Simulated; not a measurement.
# BeNa4P2, PBE: a self-consistent calculation at fixed positions

Program: an electronic-structure code (development build), plane waves with its own PAW datasets. The cell is a known structure type with other elements put in, at an estimated volume. It was generated, and needn't be a real material.

## Input

Lengths are in Å, energies in eV and positions fractional. Keys for the starting density, mixing and convergence are left out.

```yaml
crystal:
  lattice:
    - [2.75832, 4.77755, 0.0]
    - [-2.75832, 4.77755, 0.0]
    - [-2.75832, 1.592514, 8.734441]
  atoms:
    - { symbol: Be, position: [0.0, 0.0, 0.0] }
    - { symbol: Na, position: [0.3921, 0.2158, 0.1763] }
    - { symbol: Na, position: [0.6079, 0.7842, 0.8237] }
    - { symbol: P, position: [0.0884, 0.8232, 0.2652] }
    - { symbol: P, position: [0.9116, 0.1768, 0.7348] }
    - { symbol: Na, position: [0.208, 0.584, 0.624] }
    - { symbol: Na, position: [0.792, 0.416, 0.376] }
kpoints:
  mp_grid: { grid: [4, 4, 2], shift: [0.0, 0.0, 0.0] }
magnetization:
  spin_polarized: false
scf:
  occupations: { method: gaussian, width: 0.0399 }
  lower_state_search: "off"
hamiltonian:
  pseudopotentials: { kind: paw }
  xc: pbe
basis:
  ecutwfc: 420
```

## Result

- Free energy: -7550.8137 eV per cell, -1078.6877 eV per atom (its zero depends on the PAW datasets)
- Energy extrapolated to zero smearing: -7550.8137 eV per cell
- Valence electrons: 48
- k-points at the start of the run: 14
- Spin: not polarised

Electrons near each atom are the smooth valence density's integral over a sphere (radii in Å: Be 1.31, Na 1.40, P 1.39). The spheres may overlap, only waves up to 11 Å⁻¹ are summed, and the values aren't ionic charges.

| Atom | Electrons |
|---|---|
| Be 1 | 1.44 |
| Na 2 | 8.15 |
| Na 3 | 8.15 |
| P 4 | 4.21 |
| P 5 | 4.21 |
| Na 6 | 8.15 |
| Na 7 | 8.15 |

Long-wave Fourier components of the smooth valence density, as its integral over the cell times exp(-iG·r), in electrons:

| h k l | d, Å | Re | Im |
|---|---|---|---|
| 0 0 1 | 8.734 | -3.69 | 0.00 |
| 0 1 1 | 4.700 | -0.77 | 0.00 |
| 1 0 0 | 4.700 | -0.77 | 0.00 |
| 1 1 0 | 4.700 | -0.77 | 0.00 |
| 0 1 0 | 4.488 | -5.76 | 0.00 |
| 1 0 -1 | 4.488 | -5.76 | 0.00 |
| 1 1 1 | 4.488 | -5.76 | 0.00 |
| 0 0 2 | 4.367 | -14.5 | 0.00 |
| 0 1 2 | 3.860 | -8.59 | 0.00 |
| 1 0 1 | 3.860 | -8.59 | 0.00 |
| 1 1 -1 | 3.860 | -8.59 | 0.00 |
| 0 1 -1 | 3.531 | 23.4 | 0.00 |
| 1 0 -2 | 3.531 | 23.4 | 0.00 |
| 1 1 2 | 3.531 | 23.4 | 0.00 |

This state isn't known to be the ground state.
